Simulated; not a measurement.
# C3SeH6, r2SCAN: a self-consistent calculation at fixed positions

Program: an electronic-structure code (development build), plane waves with its own PAW datasets. The system is an isolated atom, molecule or cluster in a periodic box.

## Input

Lengths are in Å, energies in eV and positions fractional. Keys for the starting density, mixing and convergence are left out.

```yaml
crystal:
  lattice:
    - [11.976564, 0.0, 0.0]
    - [0.0, 11.814554, 0.0]
    - [0.0, 0.0, 11.864487]
  atoms:
    - { symbol: C, position: [0.571014239, 0.405434334, 0.492920445] }
    - { symbol: Se, position: [0.526413247, 0.484721179, 0.349543562] }
    - { symbol: C, position: [0.413506841, 0.585727815, 0.419359057] }
    - { symbol: C, position: [0.50023206, 0.389245348, 0.574460449] }
    - { symbol: H, position: [0.653727474, 0.3793375, 0.495630294] }
    - { symbol: H, position: [0.395530362, 0.648979132, 0.362007906] }
    - { symbol: H, position: [0.44552034, 0.622943805, 0.493552019] }
    - { symbol: H, position: [0.346272526, 0.539831612, 0.441456213] }
    - { symbol: H, position: [0.52150012, 0.351020868, 0.650456438] }
    - { symbol: H, position: [0.420123782, 0.42492384, 0.563573834] }
kpoints:
  mp_grid: { grid: [1, 1, 1], shift: [0.0, 0.0, 0.0] }
magnetization:
  spin_polarized: false
scf:
  occupations: { method: fixed }
  lower_state_search: "off"
hamiltonian:
  pseudopotentials: { kind: paw }
  xc: r2scan
basis:
  ecutwfc: 500
```

## Result

- Free energy: -6327.9771 eV per cell, -632.7977 eV per atom (its zero depends on the PAW datasets)
- Valence electrons: 34
- k-points at the start of the run: 1
- Spin: not polarised

Electrons near each atom are the smooth valence density's integral over a sphere (radii in Å: C 1.06, Se 1.40, H 0.66). The spheres may overlap, only waves up to 11 Å⁻¹ are summed, and the values aren't ionic charges.

| Atom | Electrons |
|---|---|
| C 1 | 4.48 |
| Se 2 | 15.19 |
| C 3 | 4.61 |
| C 4 | 4.75 |
| H 5 | 0.94 |
| H 6 | 0.95 |
| H 7 | 0.92 |
| H 8 | 1.00 |
| H 9 | 0.93 |
| H 10 | 0.92 |

Long-wave Fourier components of the smooth valence density, as its integral over the cell times exp(-iG·r), in electrons:

| h k l | d, Å | Re | Im |
|---|---|---|---|
| 1 0 0 | 11.977 | -30.6 | 1.05 |
| 0 0 1 | 11.864 | -24.7 | -13.0 |
| 0 1 0 | 11.815 | -29.3 | -4.36 |
| 1 0 1 | 8.429 | 22.5 | 11.5 |
| 1 0 -1 | 8.429 | 21.4 | -12.3 |
| 1 1 0 | 8.411 | 29.8 | 3.12 |
| 1 -1 0 | 8.411 | 23.2 | -5.41 |
| 0 1 1 | 8.372 | 23.0 | 16.2 |
| 0 1 -1 | 8.372 | 18.8 | -9.15 |
| 1 1 1 | 6.862 | -24.1 | -15.7 |
| 1 1 -1 | 6.862 | -18.9 | 9.86 |
| 1 -1 1 | 6.862 | -14.9 | -6.84 |
| 1 -1 -1 | 6.862 | -16.7 | 14.5 |
| 2 0 0 | 5.988 | 22.5 | -2.42 |

This state isn't known to be the ground state.
